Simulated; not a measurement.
# Fe2Ba4, HSE06: a self-consistent calculation at fixed positions

Program: an electronic-structure code (development build), plane waves with its own PAW datasets. The cell is a known structure type with other elements put in, at an estimated volume. It was generated, and needn't be a real material.

## Input

Lengths are in Å, energies in eV and positions fractional. Keys for the starting density, mixing and convergence are left out.

```yaml
crystal:
  lattice:
    - [1.801707, 3.120644, 0.0]
    - [-1.801707, 3.120644, 0.0]
    - [0.0, 0.0, 14.298967]
  atoms:
    - { symbol: Fe, position: [0.3333, 0.3334, 0.25] }
    - { symbol: Fe, position: [0.6666, 0.6667, 0.75] }
    - { symbol: Ba, position: [0.3333, 0.3334, 0.625] }
    - { symbol: Ba, position: [0.6666, 0.6667, 0.125] }
    - { symbol: Ba, position: [0.3333, 0.3334, 0.875] }
    - { symbol: Ba, position: [0.6667, 0.6667, 0.375] }
kpoints:
  mp_grid: { grid: [4, 4, 1], shift: [0, 0, 0] }
magnetization:
  spin_polarized: false
scf:
  occupations: { method: fermi_dirac }
hamiltonian:
  pseudopotentials: { kind: paw }
  xc: hse06
basis:
  ecutwfc: 420
```

## Result

The hybrid ran on the mesh above. Its free energy and density were then corrected to a 6×6×2 mesh, by adding the change that a PBE run showed between the two meshes.

- Free energy: -32764.4778 eV per cell, -5460.7463 eV per atom (its zero depends on the PAW datasets)
- Valence electrons: 72
- k-points at the start of the run: 10
- Spin: not polarised

Electrons near each atom are the smooth valence density's integral over a sphere (radii in Å: Fe 1.40, Ba 1.40). The spheres may overlap, only waves up to 11 Å⁻¹ are summed, and the values aren't ionic charges.

| Atom | Electrons |
|---|---|
| Fe 1 | 15.89 |
| Fe 2 | 15.89 |
| Ba 3 | 7.62 |
| Ba 4 | 7.62 |
| Ba 5 | 7.62 |
| Ba 6 | 7.62 |

Long-wave Fourier components of the smooth valence density, as its integral over the cell times exp(-iG·r), in electrons:

| h k l | d, Å | Re | Im |
|---|---|---|---|
| 0 0 2 | 7.149 | -30.3 | 0.00 |
| 0 0 4 | 3.575 | 7.38 | 0.00 |
| 0 1 0 | 3.121 | -19.2 | 0.01 |
| 1 0 0 | 3.121 | -19.2 | 0.00 |
| 1 1 0 | 3.121 | -19.1 | 0.00 |
| 0 1 1 | 3.049 | -11.7 | 0.00 |
| 0 1 -1 | 3.049 | 11.7 | 0.00 |
| 1 0 1 | 3.049 | -11.7 | -0.01 |
| 1 0 -1 | 3.049 | 11.7 | 0.00 |
| 1 1 1 | 3.049 | 11.7 | 0.00 |
| 1 1 -1 | 3.049 | -11.6 | 0.00 |
| 0 1 2 | 2.860 | 11.2 | 0.00 |
| 0 1 -2 | 2.860 | 11.2 | 0.00 |
| 1 0 2 | 2.860 | 11.2 | 0.01 |

This state isn't known to be the ground state.
